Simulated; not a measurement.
# SrGe2Cd2, r2SCAN: a self-consistent calculation at fixed positions

Program: an electronic-structure code (development build), plane waves with its own PAW datasets. The cell is strained, with displaced atoms. It was generated, and needn't be a real material.

## Input

Lengths are in Å, energies in eV and positions fractional. Keys for the starting density, mixing and convergence are left out.

```yaml
crystal:
  lattice:
    - [0.033956, 4.57171, 0.112108]
    - [4.555903, 0.033956, 0.023045]
    - [2.265542, 2.159871, -5.745326]
  atoms:
    - { symbol: Sr, position: [0.986351, 0.008749, 0.002062] }
    - { symbol: Ge, position: [0.403741, 0.378451, 0.21479] }
    - { symbol: Ge, position: [0.633582, 0.622818, 0.783561] }
    - { symbol: Cd, position: [0.746944, 0.223824, 0.513736] }
    - { symbol: Cd, position: [0.242642, 0.730688, 0.493315] }
kpoints:
  mp_grid: { grid: [4, 4, 3], shift: [0.0, 0.0, 0.5] }
magnetization:
  spin_polarized: false
scf:
  occupations: { method: fermi_dirac }
  lower_state_search: "off"
hamiltonian:
  pseudopotentials: { kind: paw }
  xc: r2scan
basis:
  ecutwfc: 500
```

## Result

- Free energy: -28698.9472 eV per cell, -5739.7894 eV per atom (its zero depends on the PAW datasets)
- Energy extrapolated to zero smearing: -28698.9171 eV per cell
- Valence electrons: 78
- k-points at the start of the run: 26
- Spin: not polarised

Electrons near each atom are the smooth valence density's integral over a sphere (radii in Å: Sr 1.40, Ge 1.40, Cd 1.40). The spheres may overlap, only waves up to 11 Å⁻¹ are summed, and the values aren't ionic charges.

| Atom | Electrons |
|---|---|
| Sr 1 | 7.99 |
| Ge 2 | 12.93 |
| Ge 3 | 12.95 |
| Cd 4 | 18.78 |
| Cd 5 | 18.75 |

Long-wave Fourier components of the smooth valence density, as its integral over the cell times exp(-iG·r), in electrons:

| h k l | d, Å | Re | Im |
|---|---|---|---|
| 0 0 1 | 5.807 | -22.3 | 0.71 |
| 1 0 0 | 4.323 | -10.3 | 2.60 |
| 0 1 0 | 4.255 | -9.41 | -0.20 |
| 0 1 1 | 4.227 | -11.3 | -0.30 |
| 1 0 1 | 4.181 | -14.5 | 2.49 |
| 1 1 1 | 3.249 | -3.08 | -6.56 |
| 1 -1 0 | 3.202 | -3.15 | 1.52 |
| 1 0 -1 | 3.027 | 15.4 | -0.62 |
| 0 1 -1 | 2.964 | 12.4 | -0.65 |
| 0 1 2 | 2.936 | 8.61 | -0.59 |
| 0 0 2 | 2.904 | 13.1 | -1.46 |
| 1 1 0 | 2.887 | 31.7 | 4.54 |
| 1 0 2 | 2.884 | 15.7 | -0.60 |
| 1 -1 -1 | 2.837 | 34.8 | -2.21 |

This state isn't known to be the ground state.
